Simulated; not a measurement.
# SnFeCu2S4, PBE: a self-consistent calculation at fixed positions

Program: an electronic-structure code (development build), plane waves with its own PAW datasets. The cell is a crystal's, with a point defect. It was generated, and needn't be a real material. It carries a charge of +1 e.

## Input

Lengths are in Å, energies in eV and positions fractional. Keys for the starting density, mixing and convergence are left out.

```yaml
crystal:
  lattice:
    - [-0.031438, 5.383986, -0.009178]
    - [5.527329, -0.031438, -0.037451]
    - [2.784728, 2.685288, -5.408646]
  atoms:
    - { symbol: Sn, position: [0.012867, 0.018164, 0.997123] }
    - { symbol: Fe, position: [0.492035, 0.487877, 0.998125] }
    - { symbol: Cu, position: [0.254052, 0.743864, 0.496954] }
    - { symbol: Cu, position: [0.743928, 0.204496, 0.538332] }
    - { symbol: S, position: [0.431444, 0.363562, 0.715302] }
    - { symbol: S, position: [0.59919, 0.10592, 0.273005] }
    - { symbol: S, position: [0.873925, 0.888771, 0.733821] }
    - { symbol: S, position: [0.108035, 0.618445, 0.255955] }
kpoints:
  mp_grid: { grid: [4, 4, 4], shift: [0.0, 0.0, 0.0] }
magnetization:
  spin_polarized: false
scf:
  occupations: { method: fermi_dirac }
  lower_state_search: "off"
hamiltonian:
  pseudopotentials: { kind: paw }
  xc: pbe
total_charge: 1
basis:
  ecutwfc: 420
```

## Result

- Free energy: -27371.9146 eV per cell, -3421.4893 eV per atom (its zero depends on the PAW datasets)
- Energy extrapolated to zero smearing: -27371.7708 eV per cell
- Valence electrons: 91
- k-points at the start of the run: 36
- Spin: not polarised

Electrons near each atom are the smooth valence density's integral over a sphere (radii in Å: Sn 1.40, Fe 1.40, Cu 1.40, S 1.32). The spheres may overlap, only waves up to 11 Å⁻¹ are summed, and the values aren't ionic charges.

| Atom | Electrons |
|---|---|
| Sn 1 | 12.31 |
| Fe 2 | 15.28 |
| Cu 3 | 18.53 |
| Cu 4 | 19.07 |
| S 5 | 5.49 |
| S 6 | 5.35 |
| S 7 | 5.50 |
| S 8 | 5.33 |

Long-wave Fourier components of the smooth valence density, as the integral over the cell of the density times exp(-iG·r), in electrons:

| h k l | d, Å | Re | Im |
|---|---|---|---|
| 0 0 1 | 5.385 | -10.8 | 4.06 |
| 0 1 1 | 4.944 | -2.04 | -1.17 |
| 0 1 0 | 4.890 | 1.91 | -1.80 |
| 1 0 1 | 4.822 | -6.83 | -2.05 |
| 1 0 0 | 4.809 | -5.07 | -0.48 |
| 1 -1 0 | 3.879 | -9.33 | 3.35 |
| 1 1 1 | 3.834 | -9.78 | -0.73 |
| 1 -1 -1 | 3.158 | 48.8 | -12.4 |
| 1 1 2 | 3.141 | 50.2 | -12.3 |
| 1 -1 1 | 3.137 | 48.0 | 3.70 |
| 1 1 0 | 3.106 | 48.2 | 15.5 |
| 0 1 2 | 3.030 | -7.85 | -0.84 |
| 0 1 -1 | 2.992 | -10.9 | -3.59 |
| 1 0 2 | 2.992 | 3.15 | -3.10 |

This state isn't known to be the ground state. Spin polarisation was switched off, and a magnetic state may lie much lower.
